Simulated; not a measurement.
# Ba8H8I8, r2SCAN: a self-consistent calculation at fixed positions

Program: an electronic-structure code (development build), plane waves with its own PAW datasets. The cell is a crystal's, with a point defect. It was generated, and needn't be a real material. It carries a charge of +1 e.

## Input

Lengths are in Å, energies in eV and positions fractional. Keys for the starting density, mixing and convergence are left out.

```yaml
crystal:
  lattice:
    - [9.480091, 4.752249, 0.008891]
    - [0.032924, 9.438651, 0.011505]
    - [0.002564, 0.009399, 7.665253]
  atoms:
    - { symbol: Ba, position: [0.005338, 0.256123, 0.237913] }
    - { symbol: Ba, position: [0.039185, 0.709794, 0.219486] }
    - { symbol: Ba, position: [0.478947, 0.029391, 0.202262] }
    - { symbol: Ba, position: [0.467386, 0.522376, 0.219741] }
    - { symbol: Ba, position: [0.219243, 0.376289, 0.727356] }
    - { symbol: Ba, position: [0.204897, 0.890904, 0.83045] }
    - { symbol: Ba, position: [0.731018, 0.139588, 0.784761] }
    - { symbol: Ba, position: [0.739984, 0.665379, 0.840917] }
    - { symbol: H, position: [0.01074, 0.024995, 0.971656] }
    - { symbol: H, position: [0.013715, 0.499057, 0.026567] }
    - { symbol: H, position: [0.507016, 0.204211, 0.037675] }
    - { symbol: H, position: [0.525866, 0.726301, 0.018513] }
    - { symbol: I, position: [0.229044, 0.127692, 0.995236] }
    - { symbol: H, position: [0.230751, 0.617707, 0.00509] }
    - { symbol: H, position: [0.720435, 0.420605, 0.963121] }
    - { symbol: H, position: [0.77761, 0.843171, 0.003417] }
    - { symbol: I, position: [0.970018, 0.237447, 0.674033] }
    - { symbol: I, position: [0.970309, 0.776114, 0.615715] }
    - { symbol: I, position: [0.51183, 0.969737, 0.668162] }
    - { symbol: I, position: [0.48361, 0.526785, 0.635877] }
    - { symbol: I, position: [0.223234, 0.384166, 0.364764] }
    - { symbol: I, position: [0.236602, 0.873904, 0.373186] }
    - { symbol: I, position: [0.756645, 0.122243, 0.339468] }
    - { symbol: H, position: [0.750261, 0.581093, 0.326074] }
kpoints:
  mp_grid: { grid: [2, 2, 3], shift: [0.5, 0.0, 0.5] }
magnetization:
  spin_polarized: false
scf:
  occupations: { method: gaussian, width: 0.1397 }
  lower_state_search: "off"
hamiltonian:
  pseudopotentials: { kind: paw }
  xc: r2scan
total_charge: 1
basis:
  ecutwfc: 500
```

## Result

- Free energy: -108097.1172 eV per cell, -4504.0466 eV per atom (its zero depends on the PAW datasets)
- Energy extrapolated to zero smearing: -108097.0705 eV per cell
- Valence electrons: 223
- k-points at the start of the run: 6
- Spin: not polarised

Electrons near each atom are the smooth valence density's integral over a sphere (radii in Å: Ba 1.40, H 0.66, I 1.40). The spheres may overlap, only waves up to 11 Å⁻¹ are summed, and the values aren't ionic charges.

| Atom | Electrons |
|---|---|
| Ba 1 | 7.42 |
| Ba 2 | 7.40 |
| Ba 3 | 7.42 |
| Ba 4 | 7.31 |
| Ba 5 | 7.42 |
| Ba 6 | 7.51 |
| Ba 7 | 7.32 |
| Ba 8 | 7.38 |
| H 9 | 0.65 |
| H 10 | 0.61 |
| H 11 | 0.65 |
| H 12 | 0.61 |
| I 13 | 15.53 |
| H 14 | 0.64 |
| H 15 | 0.57 |
| H 16 | 0.63 |
| I 17 | 15.20 |
| I 18 | 15.19 |
| I 19 | 15.18 |
| I 20 | 15.15 |
| I 21 | 15.35 |
| I 22 | 15.19 |
| I 23 | 15.14 |
| H 24 | 0.51 |

Long-wave Fourier components of the smooth valence density, as the integral over the cell of the density times exp(-iG·r), in electrons:

| h k l | d, Å | Re | Im |
|---|---|---|---|
| 1 0 0 | 9.463 | 8.99 | -28.8 |
| 1 1 0 | 8.470 | 3.26 | -1.97 |
| 0 1 0 | 8.423 | 22.7 | -15.0 |
| 0 0 1 | 7.665 | -28.6 | 11.0 |
| 1 0 1 | 5.958 | -18.6 | -5.45 |
| 1 0 -1 | 5.955 | 13.5 | -0.10 |
| 1 1 1 | 5.691 | -5.67 | -27.2 |
| 1 1 -1 | 5.676 | -30.0 | -14.0 |
| 0 1 1 | 5.675 | -1.15 | -5.90 |
| 0 1 -1 | 5.664 | 14.8 | -7.38 |
| 2 1 0 | 5.262 | -17.1 | 16.0 |
| 1 -1 0 | 5.228 | 1.96 | 12.1 |
| 2 0 0 | 4.732 | -0.55 | -6.52 |
| 1 2 0 | 4.719 | -23.7 | -2.82 |

This state isn't known to be the ground state.
